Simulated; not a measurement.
# Br6Be2, a composed functional: a self-consistent calculation at fixed positions

Program: an electronic-structure code (development build), plane waves with its own PAW datasets. The cell is a known structure type with other elements put in, at an estimated volume. It was generated, and needn't be a real material.

## Input

Lengths are in Å, energies in eV and positions fractional. Keys for the starting density, mixing and convergence are left out.

```yaml
crystal:
  lattice:
    - [2.990266, 5.174566, 0.0]
    - [2.990266, -5.174566, 0.0]
    - [1.94699, 0.0, -5.904436]
  atoms:
    - { symbol: Br, position: [0.42689, 0.06951, 0.2248] }
    - { symbol: Br, position: [0.93049, 0.57311, 0.7752] }
    - { symbol: Br, position: [0.57311, 0.93049, 0.7752] }
    - { symbol: Br, position: [0.06951, 0.42689, 0.2248] }
    - { symbol: Br, position: [0.2147, 0.2147, 0.7737] }
    - { symbol: Br, position: [0.7853, 0.7853, 0.2263] }
    - { symbol: Be, position: [0.1662, 0.8338, 0.0] }
    - { symbol: Be, position: [0.8338, 0.1662, 0.0] }
kpoints:
  mp_grid: { grid: [2, 2, 2], shift: [0, 0, 0] }
magnetization:
  spin_polarized: false
scf:
  occupations: { method: cold, width: 0.0282 }
hamiltonian:
  pseudopotentials: { kind: paw }
  xc: { exchange: pbesol, correlation: pbesol, exx: { coeff: 0.177 } }
total_charge: 1
basis:
  ecutwfc: 420
```

## Result

The hybrid ran on the mesh above. Its free energy and density were then corrected to a 4×4×3 mesh, by adding the change that a PBEsol run showed between the two meshes.

- Free energy: -16670.5775 eV per cell, -2083.8222 eV per atom (its zero depends on the PAW datasets)
- Valence electrons: 45
- k-points at the start of the run: 6
- Spin: not polarised

Electrons near each atom are the smooth valence density's integral over a sphere (radii in Å: Br 1.40, Be 1.31). The spheres may overlap, only waves up to 11 Å⁻¹ are summed, and the values aren't ionic charges.

| Atom | Electrons |
|---|---|
| Br 1 | 5.93 |
| Br 2 | 5.93 |
| Br 3 | 5.93 |
| Br 4 | 5.93 |
| Br 5 | 5.94 |
| Br 6 | 5.94 |
| Be 7 | 1.96 |
| Be 8 | 1.96 |

Long-wave Fourier components of the smooth valence density, as its integral over the cell times exp(-iG·r), in electrons:

| h k l | d, Å | Re | Im |
|---|---|---|---|
| 0 0 1 | 5.904 | 7.75 | 0.00 |
| 1 -1 0 | 5.175 | -3.66 | 0.00 |
| 0 1 0 | 4.979 | 3.41 | 0.00 |
| 1 0 0 | 4.979 | 3.41 | 0.00 |
| 0 1 1 | 4.457 | 2.35 | 0.00 |
| 1 0 1 | 4.457 | 2.35 | 0.00 |
| 1 -1 1 | 3.892 | -1.22 | 0.00 |
| 1 -1 -1 | 3.892 | -1.22 | 0.00 |
| 0 1 -1 | 3.377 | 0.15 | 0.00 |
| 1 0 -1 | 3.377 | 0.15 | 0.00 |
| 0 0 2 | 2.952 | -14.3 | 0.00 |
| 1 -2 0 | 2.949 | 0.23 | 0.00 |
| 2 -1 0 | 2.949 | 0.23 | 0.00 |
| 1 1 1 | 2.945 | 0.49 | 0.00 |

This state isn't known to be the ground state.
